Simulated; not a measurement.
# RbNbO3, a composed functional: a self-consistent calculation at fixed positions

Program: an electronic-structure code (development build), plane waves with its own PAW datasets. The cell is strained, with displaced atoms. It was generated, and needn't be a real material.

## Input

Lengths are in Å, energies in eV and positions fractional. Keys for the starting density, mixing and convergence are left out.

```yaml
crystal:
  lattice:
    - [4.171683, 0.034384, -0.058525]
    - [0.034384, 4.012126, -0.042726]
    - [-0.062999, -0.045992, 4.552527]
  atoms:
    - { symbol: Rb, position: [0.994694, 0.999541, 0.984763] }
    - { symbol: Nb, position: [0.495798, 0.499258, 0.515289], spin: 1.0 }
    - { symbol: O, position: [0.503994, 0.493831, 0.937092] }
    - { symbol: O, position: [0.497053, 0.990907, 0.469346] }
    - { symbol: O, position: [0.003433, 0.50169, 0.479457] }
kpoints:
  mp_grid: { grid: [3, 3, 2], shift: [0, 0, 0] }
magnetization:
  spin_polarized: true
scf:
  occupations: { method: fermi_dirac, width: 0.0129 }
hamiltonian:
  pseudopotentials: { kind: paw }
  xc: { exchange: pbe, correlation: pbe, exx: { coeff: 0.25 } }
basis:
  ecutwfc: 420
```

## Result

The hybrid ran on the mesh above. Its free energy and density were then corrected to a 4×5×4 mesh, by adding the change that a PBE run showed between the two meshes.

- Free energy: -9529.8803 eV per cell, -1905.9761 eV per atom (its zero depends on the PAW datasets)
- Valence electrons: 40
- k-points at the start of the run: 10
- Spin: collinear, with every site's spin moment under 0.01 μB

Electrons near each atom are the smooth valence density's integral over a sphere (radii in Å: Rb 1.40, Nb 1.40, O 0.95). The spheres may overlap, only waves up to 11 Å⁻¹ are summed, and the values aren't ionic charges.

| Atom | Electrons |
|---|---|
| Rb 1 | 7.51 |
| Nb 2 | 11.46 |
| O 3 | 5.67 |
| O 4 | 5.75 |
| O 5 | 5.69 |

Long-wave Fourier components of the smooth valence density, as the integral over the cell of the density times exp(-iG·r), in electrons:

| h k l | d, Å | Re | Im |
|---|---|---|---|
| 0 0 1 | 4.551 | -8.60 | 1.89 |
| 1 0 0 | 4.170 | -8.02 | -0.12 |
| 0 1 0 | 4.011 | -7.91 | 0.14 |
| 1 0 -1 | 3.118 | 6.82 | 2.44 |
| 0 1 -1 | 3.040 | 6.50 | 1.92 |
| 1 0 1 | 3.033 | 6.43 | -1.17 |
| 0 1 1 | 2.979 | 6.59 | -2.75 |
| 1 1 0 | 2.915 | 5.85 | 0.20 |
| 1 -1 0 | 2.868 | 5.69 | 0.21 |
| 1 1 -1 | 2.493 | 9.31 | -3.46 |
| 1 -1 -1 | 2.431 | 8.83 | -3.97 |
| 1 -1 1 | 2.421 | 9.02 | 3.06 |
| 1 1 1 | 2.417 | 8.80 | 3.65 |
| 0 0 2 | 2.275 | 16.3 | 4.45 |

This state isn't known to be the ground state.
